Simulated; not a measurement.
# La2Si4Al2, revPBE: a self-consistent calculation at fixed positions

Program: an electronic-structure code (development build), plane waves with its own PAW datasets. The cell is a known structure type with other elements put in, at an estimated volume, with no exact symmetry. It was generated, and needn't be a real material.

## Input

Lengths are in Å, energies in eV and positions fractional. Keys for the starting density, mixing and convergence are left out.

```yaml
crystal:
  lattice:
    - [2.11460197, 3.6731494, -0.01782761]
    - [-2.10602422, 3.6681969, -0.03242946]
    - [0.03980179, -0.07908925, 11.51709537]
  atoms:
    - { symbol: La, position: [0.956553, 0.04624, 0.187315] }
    - { symbol: La, position: [0.020755, 0.004133, 0.814605] }
    - { symbol: Si, position: [0.326401, 0.345232, 0.986218] }
    - { symbol: Si, position: [0.657203, 0.694551, 0.00717] }
    - { symbol: Si, position: [0.318604, 0.351863, 0.350565] }
    - { symbol: Si, position: [0.68359, 0.645582, 0.626573] }
    - { symbol: Al, position: [0.341378, 0.354383, 0.588175] }
    - { symbol: Al, position: [0.694174, 0.643402, 0.414783] }
kpoints:
  mp_grid: { grid: [5, 5, 2], shift: [0.0, 0.5, 0.0] }
magnetization:
  spin_polarized: false
scf:
  occupations: { method: methfessel_paxton, width: 0.0361 }
  lower_state_search: "off"
hamiltonian:
  pseudopotentials: { kind: paw }
  xc: revpbe
basis:
  ecutwfc: 420
```

## Result

- Free energy: -16148.9617 eV per cell, -2018.6202 eV per atom (its zero depends on the PAW datasets)
- Energy extrapolated to zero smearing: -16148.9618 eV per cell
- Valence electrons: 44
- k-points at the start of the run: 26
- Spin: not polarised

Electrons near each atom are the smooth valence density's integral over a sphere (radii in Å: La 1.40, Si 1.40, Al 1.40). The spheres may overlap, only waves up to 11 Å⁻¹ are summed, and the values aren't ionic charges.

| Atom | Electrons |
|---|---|
| La 1 | 8.24 |
| La 2 | 8.22 |
| Si 3 | 3.42 |
| Si 4 | 3.42 |
| Si 5 | 3.43 |
| Si 6 | 3.52 |
| Al 7 | 2.14 |
| Al 8 | 2.16 |

Long-wave Fourier components of the smooth valence density, as the integral over the cell of the density times exp(-iG·r), in electrons:

| h k l | d, Å | Re | Im |
|---|---|---|---|
| 0 0 1 | 11.516 | 5.89 | -0.21 |
| 0 0 2 | 5.758 | -4.67 | 0.21 |
| 0 0 3 | 3.839 | -3.69 | 1.15 |
| 1 1 0 | 3.670 | 6.29 | -0.73 |
| 1 0 0 | 3.663 | 6.43 | 0.77 |
| 0 1 0 | 3.655 | 5.58 | -1.51 |
| 1 1 -1 | 3.511 | 1.96 | -0.15 |
| 0 1 -1 | 3.497 | 6.96 | -0.74 |
| 1 0 -1 | 3.491 | 3.11 | -0.14 |
| 1 0 1 | 3.490 | 4.30 | 0.00 |
| 1 1 1 | 3.483 | 5.62 | -0.06 |
| 0 1 1 | 3.471 | 2.25 | -0.39 |
| 1 1 -2 | 3.115 | -6.05 | 0.34 |
| 0 1 -2 | 3.104 | -7.52 | 1.22 |

This state isn't known to be the ground state.
